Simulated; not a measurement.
# Mg2B4Mo4, PBEsol: a self-consistent calculation at fixed positions

Program: an electronic-structure code (development build), plane waves with its own PAW datasets. The cell is a known structure type with other elements put in, at an estimated volume. It was generated, and needn't be a real material.

## Input

Lengths are in Å, energies in eV and positions fractional. Keys for the starting density, mixing and convergence are left out.

```yaml
crystal:
  lattice:
    - [5.926218, 0.0, 0.0]
    - [0.0, 5.926218, 0.0]
    - [0.0, 0.0, 3.236579]
  atoms:
    - { symbol: Mg, position: [0.0, 0.0, 0.0] }
    - { symbol: Mg, position: [0.5, 0.5, 0.0] }
    - { symbol: B, position: [0.39, 0.89, 0.0] }
    - { symbol: B, position: [0.11, 0.39, 0.0] }
    - { symbol: B, position: [0.61, 0.11, 0.0] }
    - { symbol: B, position: [0.89, 0.61, 0.0] }
    - { symbol: Mo, position: [0.18, 0.68, 0.5] }
    - { symbol: Mo, position: [0.32, 0.18, 0.5] }
    - { symbol: Mo, position: [0.82, 0.32, 0.5] }
    - { symbol: Mo, position: [0.68, 0.82, 0.5] }
kpoints:
  mp_grid: { grid: [3, 3, 6], shift: [0.5, 0.5, 0.5] }
magnetization:
  spin_polarized: false
scf:
  occupations: { method: gaussian, width: 0.0336 }
  lower_state_search: "off"
hamiltonian:
  pseudopotentials: { kind: paw }
  xc: pbesol
basis:
  ecutwfc: 420
```

## Result

- Free energy: -24026.3605 eV per cell, -2402.6361 eV per atom (its zero depends on the PAW datasets)
- Energy extrapolated to zero smearing: -24026.3552 eV per cell
- Valence electrons: 88
- k-points at the start of the run: 9
- Spin: not polarised

Electrons near each atom are the smooth valence density's integral over a sphere (radii in Å: Mg 1.40, B 1.15, Mo 1.40). The spheres may overlap, only waves up to 11 Å⁻¹ are summed, and the values aren't ionic charges.

| Atom | Electrons |
|---|---|
| Mg 1 | 9.81 |
| Mg 2 | 9.81 |
| B 3 | 3.04 |
| B 4 | 3.04 |
| B 5 | 3.04 |
| B 6 | 3.04 |
| Mo 7 | 12.86 |
| Mo 8 | 12.86 |
| Mo 9 | 12.86 |
| Mo 10 | 12.86 |

Long-wave Fourier components of the smooth valence density, as its integral over the cell times exp(-iG·r), in electrons:

| h k l | d, Å | Re | Im |
|---|---|---|---|
| 1 1 0 | 4.191 | 4.28 | 0.00 |
| 1 -1 0 | 4.191 | 4.28 | 0.00 |
| 0 0 1 | 3.237 | -12.3 | 0.00 |
| 0 2 0 | 2.963 | -4.17 | 0.00 |
| 2 0 0 | 2.963 | -4.17 | 0.00 |
| 1 2 0 | 2.650 | -15.8 | 0.00 |
| 1 -2 0 | 2.650 | 15.8 | 0.00 |
| 2 1 0 | 2.650 | 15.8 | 0.00 |
| 2 -1 0 | 2.650 | -15.8 | 0.00 |
| 1 1 1 | 2.562 | 15.4 | 0.00 |
| 1 1 -1 | 2.562 | 15.4 | 0.00 |
| 1 -1 1 | 2.562 | 15.4 | 0.00 |
| 1 -1 -1 | 2.562 | 15.4 | 0.00 |
| 0 2 1 | 2.186 | 25.4 | 0.00 |

This state isn't known to be the ground state.
